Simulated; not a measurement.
# O6Sr2SeW, r2SCAN: a self-consistent calculation at fixed positions

Program: an electronic-structure code (development build), plane waves with its own PAW datasets. The cell is a known structure type with other elements put in, at an estimated volume. It was generated, and needn't be a real material.

## Input

Lengths are in Å, energies in eV and positions fractional. Keys for the starting density, mixing and convergence are left out.

```yaml
crystal:
  lattice:
    - [0.0, 5.539948, 0.0]
    - [5.539948, 0.0, 0.0]
    - [2.769974, 2.769974, -4.294178]
  atoms:
    - { symbol: O, position: [0.2261, 0.2261, 0.5478] }
    - { symbol: O, position: [0.7739, 0.7739, 0.4522] }
    - { symbol: Sr, position: [0.75, 0.25, 0.5] }
    - { symbol: Sr, position: [0.25, 0.75, 0.5] }
    - { symbol: O, position: [0.2872, 0.207, 0.0] }
    - { symbol: O, position: [0.207, 0.7128, 0.0] }
    - { symbol: O, position: [0.7128, 0.793, 0.0] }
    - { symbol: O, position: [0.793, 0.2872, 0.0] }
    - { symbol: Se, position: [0.5, 0.5, 0.0] }
    - { symbol: W, position: [0.0, 0.0, 0.0] }
kpoints:
  mp_grid: { grid: [4, 4, 4], shift: [0.0, 0.0, 0.0] }
magnetization:
  spin_polarized: false
scf:
  occupations: { method: methfessel_paxton, width: 0.0177 }
  lower_state_search: "off"
hamiltonian:
  pseudopotentials: { kind: paw }
  xc: r2scan
basis:
  ecutwfc: 500
```

## Result

- Free energy: -26401.9962 eV per cell, -2640.1996 eV per atom (its zero depends on the PAW datasets)
- Energy extrapolated to zero smearing: -26401.9961 eV per cell
- Valence electrons: 86
- k-points at the start of the run: 14
- Spin: not polarised

Electrons near each atom are the smooth valence density's integral over a sphere (radii in Å: O 0.95, Sr 1.40, Se 1.40, W 1.40). The spheres may overlap, only waves up to 11 Å⁻¹ are summed, and the values aren't ionic charges.

| Atom | Electrons |
|---|---|
| O 1 | 5.75 |
| O 2 | 5.75 |
| Sr 3 | 7.99 |
| Sr 4 | 7.99 |
| O 5 | 5.77 |
| O 6 | 5.77 |
| O 7 | 5.77 |
| O 8 | 5.77 |
| Se 9 | 15.31 |
| W 10 | 13.29 |

Long-wave Fourier components of the smooth valence density, as its integral over the cell times exp(-iG·r), in electrons:

| h k l | d, Å | Re | Im |
|---|---|---|---|
| 0 1 0 | 4.655 | -0.99 | 0.00 |
| 0 1 1 | 4.655 | -0.99 | 0.00 |
| 1 0 0 | 4.655 | -0.99 | 0.00 |
| 1 0 1 | 4.655 | -0.99 | 0.00 |
| 0 0 1 | 4.294 | 20.5 | 0.00 |
| 1 1 1 | 3.917 | 18.5 | 0.00 |
| 1 -1 0 | 3.917 | 18.5 | 0.00 |
| 1 1 0 | 2.894 | 16.5 | 0.00 |
| 1 1 2 | 2.894 | 16.5 | 0.00 |
| 1 -1 1 | 2.894 | 16.5 | 0.00 |
| 1 -1 -1 | 2.894 | 16.5 | 0.00 |
| 0 2 1 | 2.770 | 18.9 | 0.00 |
| 2 0 1 | 2.770 | 18.9 | 0.00 |
| 0 1 2 | 2.543 | -6.84 | 0.00 |

This state isn't known to be the ground state.
